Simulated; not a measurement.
# Sr4Hg2, r2SCAN with spin-orbit coupling: a self-consistent calculation at fixed positions

Program: an electronic-structure code (development build), plane waves with its own PAW datasets. The cell is a known structure type with other elements put in, then strained and with its atoms displaced. It was generated, and needn't be a real material.

## Input

Lengths are in Å, energies in eV and positions fractional. Keys for the starting density, mixing and convergence are left out.

```yaml
crystal:
  lattice:
    - [-0.08108, 4.932425, 0.037284]
    - [5.000732, -0.08108, -0.075182]
    - [2.592482, 2.359886, -8.651289]
  atoms:
    - { symbol: Sr, position: [0.504046, 0.033479, 0.992886] }
    - { symbol: Sr, position: [0.003433, 0.493339, 0.002456] }
    - { symbol: Sr, position: [0.330974, 0.34063, 0.339829] }
    - { symbol: Sr, position: [0.667042, 0.673383, 0.668865] }
    - { symbol: Hg, position: [0.171295, 0.128352, 0.719455] }
    - { symbol: Hg, position: [0.847721, 0.881648, 0.270751] }
kpoints:
  mp_grid: { grid: [4, 4, 2], shift: [0.5, 0.0, 0.0] }
magnetization:
  noncollinear: true
  spin_orbit: true
scf:
  occupations: { method: fermi_dirac, width: 0.0222 }
hamiltonian:
  pseudopotentials: { kind: paw_fr }
  xc: r2scan
basis:
  ecutwfc: 500
```

## Result

- Free energy: -41810.5152 eV per cell, -6968.4192 eV per atom (its zero depends on the PAW datasets)
- Energy extrapolated to zero smearing: -41810.5126 eV per cell
- Valence electrons: 80
- k-points at the start of the run: 16
- Spin: spinor wavefunctions, with every site's spin moment under 0.01 μB

Electrons near each atom are the smooth valence density's integral over a sphere (radii in Å: Sr 1.40, Hg 1.40). The spheres may overlap, only waves up to 11 Å⁻¹ are summed, and the values aren't ionic charges.

| Atom | Electrons |
|---|---|
| Sr 1 | 8.09 |
| Sr 2 | 8.10 |
| Sr 3 | 7.97 |
| Sr 4 | 7.98 |
| Hg 5 | 18.65 |
| Hg 6 | 18.64 |

Long-wave Fourier components of the smooth valence density, as its integral over the cell times exp(-iG·r), in electrons:

| h k l | d, Å | Re | Im |
|---|---|---|---|
| 0 0 1 | 8.629 | 2.63 | 0.32 |
| 0 1 1 | 4.839 | 12.2 | -0.84 |
| 0 1 0 | 4.762 | 16.4 | -2.16 |
| 1 0 0 | 4.759 | 10.5 | -1.06 |
| 1 0 1 | 4.722 | 18.0 | -0.96 |
| 0 0 2 | 4.314 | -23.1 | -1.15 |
| 0 1 2 | 3.830 | -15.1 | -2.72 |
| 1 0 -1 | 3.770 | -15.6 | 3.21 |
| 0 1 -1 | 3.718 | -12.3 | -0.46 |
| 1 0 2 | 3.717 | -11.1 | -1.24 |
| 1 -1 0 | 3.568 | 27.7 | -0.88 |
| 1 1 1 | 3.454 | 27.8 | -1.40 |
| 1 -1 -1 | 3.335 | -26.0 | -0.24 |
| 1 -1 1 | 3.260 | -12.6 | -0.84 |

This state isn't known to be the ground state.
